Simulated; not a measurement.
# CoSe4SnCu2, PBE0: a self-consistent calculation at fixed positions

Program: an electronic-structure code (development build), plane waves with its own PAW datasets. The cell matches entry 1533615 of the Crystallography Open Database, at 0.986 times its volume per atom.

## Input

Lengths are in Å, energies in eV and positions fractional. Keys for the starting density, mixing and convergence are left out.

```yaml
crystal:
  lattice:
    - [0.0, 5.640318, 0.0]
    - [5.640318, 0.0, 0.0]
    - [2.820159, 2.820159, -5.630067]
  atoms:
    - { symbol: Co, position: [0.0, 0.0, 0.0] }
    - { symbol: Se, position: [0.3702, 0.3702, 0.7384] }
    - { symbol: Se, position: [0.6298, 0.1086, 0.2616] }
    - { symbol: Se, position: [0.8914, 0.8914, 0.7384] }
    - { symbol: Se, position: [0.1086, 0.6298, 0.2616] }
    - { symbol: Sn, position: [0.5, 0.5, 0.0] }
    - { symbol: Cu, position: [0.75, 0.25, 0.5] }
    - { symbol: Cu, position: [0.25, 0.75, 0.5] }
kpoints:
  mp_grid: { grid: [2, 2, 2], shift: [0, 0, 0] }
magnetization:
  spin_polarized: false
scf:
  occupations: { method: fermi_dirac }
hamiltonian:
  pseudopotentials: { kind: paw }
  xc: pbe0
basis:
  ecutwfc: 420
```

## Result

The hybrid ran on the mesh above. Its free energy and density were then corrected to a 4×4×3 mesh, by adding the change that a PBE run showed between the two meshes.

- Free energy: -46283.3771 eV per cell, -5785.4221 eV per atom (its zero depends on the PAW datasets)
- Valence electrons: 133
- k-points at the start of the run: 4
- Spin: not polarised

Electrons near each atom are the smooth valence density's integral over a sphere (radii in Å: Co 1.39, Se 1.40, Sn 1.40, Cu 1.40). The spheres may overlap, only waves up to 11 Å⁻¹ are summed, and the values aren't ionic charges.

| Atom | Electrons |
|---|---|
| Co 1 | 16.49 |
| Se 2 | 15.15 |
| Se 3 | 15.15 |
| Se 4 | 15.15 |
| Se 5 | 15.15 |
| Sn 6 | 12.24 |
| Cu 7 | 18.63 |
| Cu 8 | 18.63 |

Long-wave Fourier components of the smooth valence density, as its integral over the cell times exp(-iG·r), in electrons:

| h k l | d, Å | Re | Im |
|---|---|---|---|
| 0 0 1 | 5.630 | -12.0 | 0.00 |
| 0 1 0 | 5.043 | 6.50 | 0.00 |
| 0 1 1 | 5.043 | 6.50 | 0.00 |
| 1 0 0 | 5.043 | 6.50 | 0.00 |
| 1 0 1 | 5.043 | 6.50 | 0.00 |
| 1 1 1 | 3.988 | -8.28 | 0.00 |
| 1 -1 0 | 3.988 | -8.28 | 0.00 |
| 1 1 0 | 3.255 | 51.9 | 45.4 |
| 1 1 2 | 3.255 | 51.9 | -45.4 |
| 1 -1 1 | 3.255 | 51.9 | 45.4 |
| 1 -1 -1 | 3.255 | 51.9 | -45.4 |
| 0 1 2 | 3.125 | 2.21 | 0.00 |
| 0 1 -1 | 3.125 | 2.21 | 0.00 |
| 1 0 2 | 3.125 | 2.21 | 0.00 |

This state isn't known to be the ground state.
